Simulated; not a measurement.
# Pt3Hf3, r2SCAN: a self-consistent calculation at fixed positions

Program: an electronic-structure code (development build), plane waves with its own PAW datasets. The cell is a slab in vacuum. It was generated, and needn't be a real material.

## Input

Lengths are in Å, energies in eV and positions fractional. Keys for the starting density, mixing and convergence are left out.

```yaml
crystal:
  lattice:
    - [3.044781, 0.0, 0.0]
    - [-0.240946, 3.812094, 0.0]
    - [0.0, 0.0, 20.709956]
  atoms:
    - { symbol: Pt, position: [0.532312, 0.456915, 0.113864] }
    - { symbol: Pt, position: [0.455586, 0.465802, 0.262231] }
    - { symbol: Pt, position: [0.525249, 0.42669, 0.410514] }
    - { symbol: Hf, position: [0.009653, 0.982335, 0.038728] }
    - { symbol: Hf, position: [0.019435, 0.965694, 0.178822] }
    - { symbol: Hf, position: [0.013685, 0.954204, 0.334064] }
kpoints:
  mp_grid: { grid: [6, 5, 1], shift: [0.5, 0.5, 0.0] }
magnetization:
  spin_polarized: false
scf:
  occupations: { method: fermi_dirac, width: 0.0467 }
  lower_state_search: "off"
hamiltonian:
  pseudopotentials: { kind: paw }
  xc: r2scan
basis:
  ecutwfc: 500
```

## Result

- Free energy: -84811.5628 eV per cell, -14135.2605 eV per atom (its zero depends on the PAW datasets)
- Energy extrapolated to zero smearing: -84811.5422 eV per cell
- Valence electrons: 132
- k-points at the start of the run: 15
- Spin: not polarised

Electrons near each atom are the smooth valence density's integral over a sphere (radii in Å: Pt 1.40, Hf 1.40). The spheres may overlap, only waves up to 11 Å⁻¹ are summed, and the values aren't ionic charges.

| Atom | Electrons |
|---|---|
| Pt 1 | 17.23 |
| Pt 2 | 17.13 |
| Pt 3 | 16.86 |
| Hf 4 | 23.91 |
| Hf 5 | 24.10 |
| Hf 6 | 23.92 |

Long-wave Fourier components of the smooth valence density, as its integral over the cell times exp(-iG·r), in electrons:

| h k l | d, Å | Re | Im |
|---|---|---|---|
| 0 0 1 | 20.710 | 20.1 | -90.5 |
| 0 0 2 | 10.355 | -13.0 | -8.34 |
| 0 0 3 | 6.903 | 14.9 | -24.8 |
| 0 0 4 | 5.178 | -13.5 | -12.8 |
| 0 0 5 | 4.142 | 8.70 | 0.05 |
| 0 1 0 | 3.812 | 21.1 | -0.06 |
| 0 1 1 | 3.749 | 20.2 | -7.85 |
| 0 1 -1 | 3.749 | 18.1 | 15.1 |
| 0 1 2 | 3.577 | 3.23 | -11.4 |
| 0 1 -2 | 3.577 | -0.04 | 4.16 |
| 0 0 6 | 3.452 | 9.88 | -14.1 |
| 0 1 3 | 3.337 | 11.0 | 3.83 |
| 0 1 -3 | 3.337 | 20.9 | 3.00 |
| 0 1 4 | 3.070 | 8.18 | -12.2 |

This state isn't known to be the ground state.
